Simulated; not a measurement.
# Ag4, PBE: a self-consistent calculation at fixed positions

Program: an electronic-structure code (development build), plane waves with its own PAW datasets. The cell is strained, with displaced atoms. It was generated, and needn't be a real material.

## Input

Lengths are in Å, energies in eV and positions fractional. Keys for the starting density, mixing and convergence are left out.

```yaml
crystal:
  lattice:
    - [-2.103533, 0.0506, 2.123071]
    - [2.202062, -4.291113, 2.120399]
    - [2.054327, 4.244579, 2.175066]
  atoms:
    - { symbol: Ag, position: [0.983322, 0.003901, 0.018065] }
    - { symbol: Ag, position: [0.838731, 0.470695, 0.51893] }
    - { symbol: Ag, position: [0.471377, 0.955291, 0.498975] }
    - { symbol: Ag, position: [0.446643, 0.470549, 0.05784] }
kpoints:
  mp_grid: { grid: [6, 4, 4], shift: [0.0, 0.5, 0.0] }
magnetization:
  spin_polarized: false
scf:
  occupations: { method: fermi_dirac }
  lower_state_search: "off"
hamiltonian:
  pseudopotentials: { kind: paw }
  xc: pbe
basis:
  ecutwfc: 420
```

## Result

- Free energy: -30361.8158 eV per cell, -7590.4540 eV per atom (its zero depends on the PAW datasets)
- Energy extrapolated to zero smearing: -30361.7913 eV per cell
- Valence electrons: 76
- k-points at the start of the run: 48
- Spin: not polarised

Electrons near each atom are the smooth valence density's integral over a sphere (radii in Å: Ag 1.40). The spheres may overlap, only waves up to 11 Å⁻¹ are summed, and the values aren't ionic charges.

| Atom | Electrons |
|---|---|
| Ag 1 | 17.99 |
| Ag 2 | 18.01 |
| Ag 3 | 17.99 |
| Ag 4 | 18.03 |

Long-wave Fourier components of the smooth valence density, as its integral over the cell times exp(-iG·r), in electrons:

| h k l | d, Å | Re | Im |
|---|---|---|---|
| 0 1 0 | 4.970 | -0.09 | -1.85 |
| 0 0 1 | 4.897 | -1.04 | -5.75 |
| 0 1 -1 | 4.266 | 2.07 | -6.22 |
| 0 1 1 | 3.023 | 0.58 | -2.27 |
| 1 0 0 | 2.987 | -5.09 | 5.61 |
| 0 2 -1 | 2.589 | 0.07 | -2.92 |
| 1 0 1 | 2.582 | 3.99 | -6.42 |
| 1 -1 0 | 2.574 | 3.45 | -3.97 |
| 0 1 -2 | 2.558 | 4.65 | -8.12 |
| 1 1 0 | 2.547 | 6.66 | -8.81 |
| 1 0 -1 | 2.520 | 8.40 | -12.6 |
| 1 -1 1 | 2.487 | 40.1 | 3.89 |
| 0 2 0 | 2.485 | 39.9 | 13.0 |
| 0 0 2 | 2.449 | 39.1 | -11.8 |

This state isn't known to be the ground state.
